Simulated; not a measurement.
# YRu2Si2, HSE06: a self-consistent calculation at fixed positions

Program: an electronic-structure code (development build), plane waves with its own PAW datasets. The cell is strained, with displaced atoms. It was generated, and needn't be a real material.

## Input

Lengths are in Å, energies in eV and positions fractional. Keys for the starting density, mixing and convergence are left out.

```yaml
crystal:
  lattice:
    - [0.001587, 4.179082, 0.031782]
    - [4.188322, 0.001587, 0.00832]
    - [2.085407, 2.053865, -4.748132]
  atoms:
    - { symbol: "Y", position: [0.981874, 0.936994, 0.058621] }
    - { symbol: Ru, position: [0.756411, 0.256724, 0.466136] }
    - { symbol: Ru, position: [0.325705, 0.793103, 0.419124] }
    - { symbol: Si, position: [0.412875, 0.390692, 0.196121] }
    - { symbol: Si, position: [0.664276, 0.620058, 0.751368] }
kpoints:
  mp_grid: { grid: [3, 3, 3], shift: [0, 0, 0] }
magnetization:
  spin_polarized: false
scf:
  occupations: { method: gaussian, width: 0.0907 }
hamiltonian:
  pseudopotentials: { kind: paw }
  xc: hse06
basis:
  ecutwfc: 420
```

## Result

The hybrid ran on the mesh above. Its free energy and density were then corrected to a 5×5×4 mesh, by adding the change that a PBE run showed between the two meshes.

- Free energy: -16887.3547 eV per cell, -3377.4709 eV per atom (its zero depends on the PAW datasets)
- Valence electrons: 51
- k-points at the start of the run: 14
- Spin: not polarised

Electrons near each atom are the smooth valence density's integral over a sphere (radii in Å: Y 1.40, Ru 1.40, Si 1.40). The spheres may overlap, only waves up to 11 Å⁻¹ are summed, and the values aren't ionic charges.

| Atom | Electrons |
|---|---|
| Y 1 | 9.02 |
| Ru 2 | 15.39 |
| Ru 3 | 15.49 |
| Si 4 | 4.24 |
| Si 5 | 3.72 |

Long-wave Fourier components of the smooth valence density, as its integral over the cell times exp(-iG·r), in electrons:

| h k l | d, Å | Re | Im |
|---|---|---|---|
| 0 0 1 | 4.768 | -16.0 | -11.9 |
| 1 0 0 | 3.849 | -0.83 | 2.70 |
| 0 1 0 | 3.840 | 6.04 | 2.27 |
| 0 1 1 | 3.829 | 4.62 | -0.03 |
| 1 0 1 | 3.806 | 5.02 | -1.26 |
| 1 1 1 | 2.959 | -11.6 | 1.53 |
| 1 -1 0 | 2.957 | -12.0 | 0.06 |
| 1 0 -1 | 2.549 | 9.04 | -1.73 |
| 0 1 -1 | 2.537 | -0.10 | 4.89 |
| 1 1 0 | 2.530 | 17.7 | -4.16 |
| 0 1 2 | 2.527 | 1.94 | -2.80 |
| 1 -1 -1 | 2.522 | 18.2 | -6.67 |
| 1 0 2 | 2.511 | 4.89 | -1.82 |
| 1 -1 1 | 2.504 | 18.9 | 1.60 |

This state isn't known to be the ground state.
